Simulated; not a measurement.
# Ge8Rh8Lu8, a composed functional: a self-consistent calculation at fixed positions

Program: an electronic-structure code (development build), plane waves with its own PAW datasets. The cell is strained, with displaced atoms. It was generated, and needn't be a real material.

## Input

Lengths are in Å, energies in eV and positions fractional. Keys for the starting density, mixing and convergence are left out.

```yaml
crystal:
  lattice:
    - [6.834379, -0.004308, 2.2e-05]
    - [-0.005393, 8.586367, -0.00987]
    - [2.4e-05, -0.008771, 7.599619]
  atoms:
    - { symbol: Ge, position: [0.771717, 0.119112, 0.618083] }
    - { symbol: Ge, position: [0.798482, 0.626373, 0.609121] }
    - { symbol: Ge, position: [0.724811, 0.380814, 0.098709] }
    - { symbol: Ge, position: [0.730059, 0.870935, 0.102269] }
    - { symbol: Ge, position: [0.287092, 0.095696, 0.886905] }
    - { symbol: Ge, position: [0.289713, 0.641019, 0.898051] }
    - { symbol: Ge, position: [0.203745, 0.368539, 0.385549] }
    - { symbol: Ge, position: [0.20869, 0.885625, 0.403629] }
    - { symbol: Rh, position: [0.154877, 0.126073, 0.557676] }
    - { symbol: Rh, position: [0.154712, 0.602016, 0.55318] }
    - { symbol: Rh, position: [0.3302, 0.407135, 0.068148] }
    - { symbol: Rh, position: [0.344552, 0.888284, 0.079038] }
    - { symbol: Rh, position: [0.674903, 0.104208, 0.95164] }
    - { symbol: Rh, position: [0.642093, 0.610244, 0.945294] }
    - { symbol: Rh, position: [0.841571, 0.356062, 0.435308] }
    - { symbol: Rh, position: [0.864134, 0.860179, 0.459062] }
    - { symbol: Lu, position: [0.509083, 0.126177, 0.288182] }
    - { symbol: Lu, position: [0.492119, 0.642211, 0.311667] }
    - { symbol: Lu, position: [0.990065, 0.376153, 0.817594] }
    - { symbol: Lu, position: [0.039738, 0.889083, 0.783192] }
    - { symbol: Lu, position: [0.009984, 0.139936, 0.171712] }
    - { symbol: Lu, position: [0.008079, 0.624127, 0.194555] }
    - { symbol: Lu, position: [0.503963, 0.360575, 0.682091] }
    - { symbol: Lu, position: [0.482736, 0.87044, 0.695848] }
kpoints:
  mp_grid: { grid: [3, 2, 3], shift: [0.0, 0.5, 0.0] }
magnetization:
  spin_polarized: false
scf:
  occupations: { method: fermi_dirac }
  lower_state_search: "off"
hamiltonian:
  pseudopotentials: { kind: paw }
  xc:
    exchange: { pbe: { weight: 1.0, kappa: 0.763, mu: 0.1793 } }
    correlation: pbe
basis:
  ecutwfc: 420
```

## Result

- Free energy: -202612.1708 eV per cell, -8442.1738 eV per atom (its zero depends on the PAW datasets)
- Energy extrapolated to zero smearing: -202611.9770 eV per cell
- Valence electrons: 448
- k-points at the start of the run: 9
- Spin: not polarised

Electrons near each atom are the smooth valence density's integral over a sphere (radii in Å: Ge 1.40, Rh 1.40, Lu 1.40). The spheres may overlap, only waves up to 11 Å⁻¹ are summed, and the values aren't ionic charges.

| Atom | Electrons |
|---|---|
| Ge 1 | 13.16 |
| Ge 2 | 13.21 |
| Ge 3 | 13.24 |
| Ge 4 | 13.18 |
| Ge 5 | 13.30 |
| Ge 6 | 13.28 |
| Ge 7 | 13.33 |
| Ge 8 | 13.32 |
| Rh 9 | 16.40 |
| Rh 10 | 16.36 |
| Rh 11 | 16.32 |
| Rh 12 | 16.46 |
| Rh 13 | 16.42 |
| Rh 14 | 16.40 |
| Rh 15 | 16.33 |
| Rh 16 | 16.41 |
| Lu 17 | 22.91 |
| Lu 18 | 22.88 |
| Lu 19 | 22.88 |
| Lu 20 | 23.09 |
| Lu 21 | 22.91 |
| Lu 22 | 22.89 |
| Lu 23 | 22.85 |
| Lu 24 | 22.94 |

Long-wave Fourier components of the smooth valence density, as the integral over the cell of the density times exp(-iG·r), in electrons:

| h k l | d, Å | Re | Im |
|---|---|---|---|
| 0 1 0 | 8.586 | 3.80 | 0.28 |
| 0 0 1 | 7.600 | 1.53 | -1.00 |
| 1 0 0 | 6.834 | 5.38 | -9.29 |
| 0 1 -1 | 5.697 | 1.53 | -9.86 |
| 0 1 1 | 5.684 | -1.18 | 4.63 |
| 1 -1 0 | 5.351 | -13.2 | 1.18 |
| 1 1 0 | 5.344 | 7.11 | -11.2 |
| 1 0 1 | 5.082 | -16.4 | 3.64 |
| 1 0 -1 | 5.082 | -16.2 | 0.91 |
| 1 -1 1 | 4.378 | 3.80 | 9.98 |
| 1 1 -1 | 4.374 | -4.12 | -18.7 |
| 1 -1 -1 | 4.372 | -14.8 | 8.83 |
| 1 1 1 | 4.369 | 6.98 | 0.33 |
| 0 2 0 | 4.293 | 5.69 | 0.34 |

This state isn't known to be the ground state.
